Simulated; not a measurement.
# Br2N2Ti2, HSE06: a self-consistent calculation at fixed positions

Program: an electronic-structure code (development build), plane waves with its own PAW datasets. The cell is a known structure type with other elements put in, at an estimated volume. It was generated, and needn't be a real material.

## Input

Lengths are in Å, energies in eV and positions fractional. Keys for the starting density, mixing and convergence are left out.

```yaml
crystal:
  lattice:
    - [1.82482737, 3.1606915, 0.0]
    - [-1.82482737, 3.1606915, 0.0]
    - [0.0, -2.107128, 9.34111743]
  atoms:
    - { symbol: Br, position: [0.3868, 0.3868, 0.1604], spin: 0.0 }
    - { symbol: Br, position: [0.6132, 0.6132, 0.8396], spin: 0.0 }
    - { symbol: "N", position: [0.2039, 0.2039, 0.6117], spin: 0.0 }
    - { symbol: "N", position: [0.7961, 0.7961, 0.3883], spin: 0.0 }
    - { symbol: Ti, position: [0.1194, 0.1194, 0.3582], spin: 1.0 }
    - { symbol: Ti, position: [0.8806, 0.8806, 0.6418], spin: 1.0 }
kpoints:
  mp_grid: { grid: [4, 4, 1], shift: [0, 0, 0] }
magnetization:
  spin_polarized: true
scf:
  occupations: { method: fermi_dirac }
hamiltonian:
  pseudopotentials: { kind: paw }
  xc: hse06
basis:
  ecutwfc: 420
```

## Result

The hybrid ran on the mesh above. Its free energy and density were then corrected to a 6×6×2 mesh, by adding the change that a PBE run showed between the two meshes.

- Free energy: -11342.4622 eV per cell, -1890.4104 eV per atom (its zero depends on the PAW datasets)
- Valence electrons: 48
- k-points at the start of the run: 7
- Spin: collinear, with every site's spin moment under 0.01 μB

Electrons near each atom are the smooth valence density's integral over a sphere (radii in Å: Br 1.40, N 1.02, Ti 1.40). The spheres may overlap, only waves up to 11 Å⁻¹ are summed, and the values aren't ionic charges.

| Atom | Electrons |
|---|---|
| Br 1 | 6.10 |
| Br 2 | 6.10 |
| N 3 | 4.81 |
| N 4 | 4.81 |
| Ti 5 | 10.76 |
| Ti 6 | 10.76 |

Long-wave Fourier components of the smooth valence density, as the integral over the cell of the density times exp(-iG·r), in electrons:

| h k l | d, Å | Re | Im |
|---|---|---|---|
| 0 0 1 | 9.341 | -14.6 | 0.00 |
| 0 0 2 | 4.671 | -6.62 | 0.00 |
| 0 1 0 | 3.141 | 8.16 | 0.00 |
| 1 0 0 | 3.141 | 8.16 | 0.00 |
| 1 1 -1 | 3.141 | 8.16 | 0.00 |
| 0 0 3 | 3.114 | 10.6 | 0.00 |
| 0 1 -1 | 3.083 | -4.08 | 0.00 |
| 1 1 0 | 3.083 | -4.08 | 0.00 |
| 1 0 -1 | 3.083 | -4.08 | 0.00 |
| 0 1 1 | 2.881 | -16.0 | 0.00 |
| 1 1 -2 | 2.881 | -16.0 | 0.00 |
| 1 0 1 | 2.881 | -16.0 | 0.00 |
| 0 1 2 | 2.481 | 0.23 | 0.00 |
| 1 1 -3 | 2.481 | 0.23 | 0.00 |

This state isn't known to be the ground state. A hybrid can settle in a wrong state on a partly filled d or f shell, so these values are doubtful.
